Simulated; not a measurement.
# Zn2F4, a composed functional: a self-consistent calculation at fixed positions

Program: an electronic-structure code (development build), plane waves with its own PAW datasets. The cell is strained, with displaced atoms. It was generated, and needn't be a real material.

## Input

Lengths are in Å, energies in eV and positions fractional. Keys for the starting density, mixing and convergence are left out.

```yaml
crystal:
  lattice:
    - [4.67586, 0.091269, 0.069288]
    - [0.091269, 4.63856, 0.025629]
    - [0.046161, 0.017074, 3.057052]
  atoms:
    - { symbol: Zn, position: [0.997059, 0.99534, 0.052802] }
    - { symbol: Zn, position: [0.523216, 0.516532, 0.46918] }
    - { symbol: F, position: [0.344694, 0.314186, 0.011961] }
    - { symbol: F, position: [0.214631, 0.795724, 0.51334] }
    - { symbol: F, position: [0.6822, 0.688416, 0.083487] }
    - { symbol: F, position: [0.819952, 0.218162, 0.571103] }
kpoints:
  mp_grid: { grid: [4, 4, 6], shift: [0.5, 0.0, 0.0] }
magnetization:
  spin_polarized: false
scf:
  occupations: { method: fermi_dirac }
  lower_state_search: "off"
hamiltonian:
  pseudopotentials: { kind: paw }
  xc: { exchange: pbe, correlation: lda }
total_charge: 2
basis:
  ecutwfc: 420
```

## Result

- Free energy: -9983.1073 eV per cell, -1663.8512 eV per atom (its zero depends on the PAW datasets)
- Energy extrapolated to zero smearing: -9983.0096 eV per cell
- Valence electrons: 50
- k-points at the start of the run: 48
- Spin: not polarised

Electrons near each atom are the smooth valence density's integral over a sphere (radii in Å: Zn 1.40, F 0.96). The spheres may overlap, only waves up to 11 Å⁻¹ are summed, and the values aren't ionic charges.

| Atom | Electrons |
|---|---|
| Zn 1 | 11.06 |
| Zn 2 | 12.59 |
| F 3 | 6.53 |
| F 4 | 6.58 |
| F 5 | 6.73 |
| F 6 | 6.59 |

Long-wave Fourier components of the smooth valence density, as its integral over the cell times exp(-iG·r), in electrons:

| h k l | d, Å | Re | Im |
|---|---|---|---|
| 1 0 0 | 4.672 | -1.93 | 1.67 |
| 0 1 0 | 4.636 | -1.73 | 1.20 |
| 1 1 0 | 3.357 | 21.1 | -2.80 |
| 1 -1 0 | 3.228 | 18.5 | -0.67 |
| 0 0 1 | 3.056 | -0.45 | -4.66 |
| 1 0 1 | 2.593 | 7.73 | 0.86 |
| 0 1 1 | 2.563 | 12.6 | -0.86 |
| 0 1 -1 | 2.539 | 4.80 | -2.02 |
| 1 0 -1 | 2.523 | 6.26 | -1.51 |
| 2 0 0 | 2.336 | 2.33 | 0.51 |
| 0 2 0 | 2.318 | -0.21 | -0.29 |
| 1 1 1 | 2.293 | -14.6 | 4.58 |
| 1 -1 1 | 2.234 | 13.9 | -8.73 |
| 1 1 -1 | 2.228 | -12.1 | 3.75 |

This state isn't known to be the ground state.
